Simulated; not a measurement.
# Se7La4Cu4, PBE +U: a self-consistent calculation at fixed positions

Program: an electronic-structure code (development build), plane waves with its own PAW datasets. The cell is a crystal's, with a point defect. It was generated, and needn't be a real material.

## Input

Lengths are in Å, energies in eV and positions fractional. Keys for the starting density, mixing and convergence are left out.

```yaml
crystal:
  lattice:
    - [6.954388, -0.093764, 0.085309]
    - [-0.104325, 7.515, 0.096714]
    - [-0.879688, 0.104175, 6.910796]
  atoms:
    - { symbol: Se, position: [0.58003, 0.277846, 0.990036] }
    - { symbol: Se, position: [0.406665, 0.771023, 0.498298] }
    - { symbol: Se, position: [0.427104, 0.720959, 0.013142] }
    - { symbol: Se, position: [0.583234, 0.205368, 0.483082] }
    - { symbol: La, position: [0.319792, 0.051833, 0.198861] }
    - { symbol: La, position: [0.676189, 0.538507, 0.322009] }
    - { symbol: La, position: [0.667015, 0.944331, 0.813606] }
    - { symbol: La, position: [0.298111, 0.441798, 0.705309] }
    - { symbol: Se, position: [0.105668, 0.395082, 0.283409] }
    - { symbol: Se, position: [0.893614, 0.867403, 0.218663] }
    - { symbol: Se, position: [0.909213, 0.633212, 0.73433] }
    - { symbol: Cu, position: [0.069197, 0.687107, 0.049779] }
    - { symbol: Cu, position: [0.934074, 0.153187, 0.431531] }
    - { symbol: Cu, position: [0.910852, 0.332497, 0.938759] }
    - { symbol: Cu, position: [0.075795, 0.820121, 0.552115] }
kpoints:
  mp_grid: { grid: [3, 3, 3], shift: [0.0, 0.5, 0.0] }
magnetization:
  spin_polarized: true
scf:
  occupations: { method: fermi_dirac }
hamiltonian:
  pseudopotentials: { kind: paw }
  xc: pbe
  hubbard:
    projectors: all-electron-ortho-atomic
    sites: [{ species: Cu, l: d, u_eff: 4.63 }]
total_charge: 1
basis:
  ecutwfc: 420
```

## Result

- Free energy: -89810.7502 eV per cell, -5987.3833 eV per atom (its zero depends on the PAW datasets)
- Energy extrapolated to zero smearing: -89810.6970 eV per cell
- Valence electrons: 231
- k-points at the start of the run: 14
- Spin: collinear, with every site's spin moment under 0.01 μB

Electrons near each atom are the smooth valence density's integral over a sphere (radii in Å: Se 1.40, La 1.40, Cu 1.40). The spheres may overlap, only waves up to 11 Å⁻¹ are summed, and the values aren't ionic charges.

| Atom | Electrons |
|---|---|
| Se 1 | 15.19 |
| Se 2 | 15.18 |
| Se 3 | 15.17 |
| Se 4 | 15.18 |
| La 5 | 8.18 |
| La 6 | 8.19 |
| La 7 | 8.21 |
| La 8 | 8.13 |
| Se 9 | 15.05 |
| Se 10 | 15.14 |
| Se 11 | 15.20 |
| Cu 12 | 18.63 |
| Cu 13 | 18.37 |
| Cu 14 | 18.32 |
| Cu 15 | 18.59 |

Long-wave Fourier components of the smooth valence density, as its integral over the cell times exp(-iG·r), in electrons:

| h k l | d, Å | Re | Im |
|---|---|---|---|
| 0 1 0 | 7.511 | -9.00 | 15.1 |
| 0 0 1 | 6.919 | -1.35 | -16.5 |
| 1 0 0 | 6.908 | 33.6 | 7.97 |
| 1 0 -1 | 5.192 | 4.33 | 14.9 |
| 0 1 1 | 5.158 | -34.3 | -9.56 |
| 1 -1 0 | 5.146 | -37.3 | -5.11 |
| 1 1 0 | 5.025 | 20.4 | 19.2 |
| 0 1 -1 | 5.023 | -17.0 | 13.1 |
| 1 0 1 | 4.633 | -10.3 | -2.19 |
| 1 -1 -1 | 4.349 | -26.1 | 10.4 |
| 1 1 -1 | 4.197 | -10.5 | 5.47 |
| 1 1 1 | 3.946 | -20.8 | -3.62 |
| 1 -1 1 | 3.940 | -7.02 | -17.3 |
| 0 2 0 | 3.756 | -62.7 | 9.52 |

This state isn't known to be the ground state.
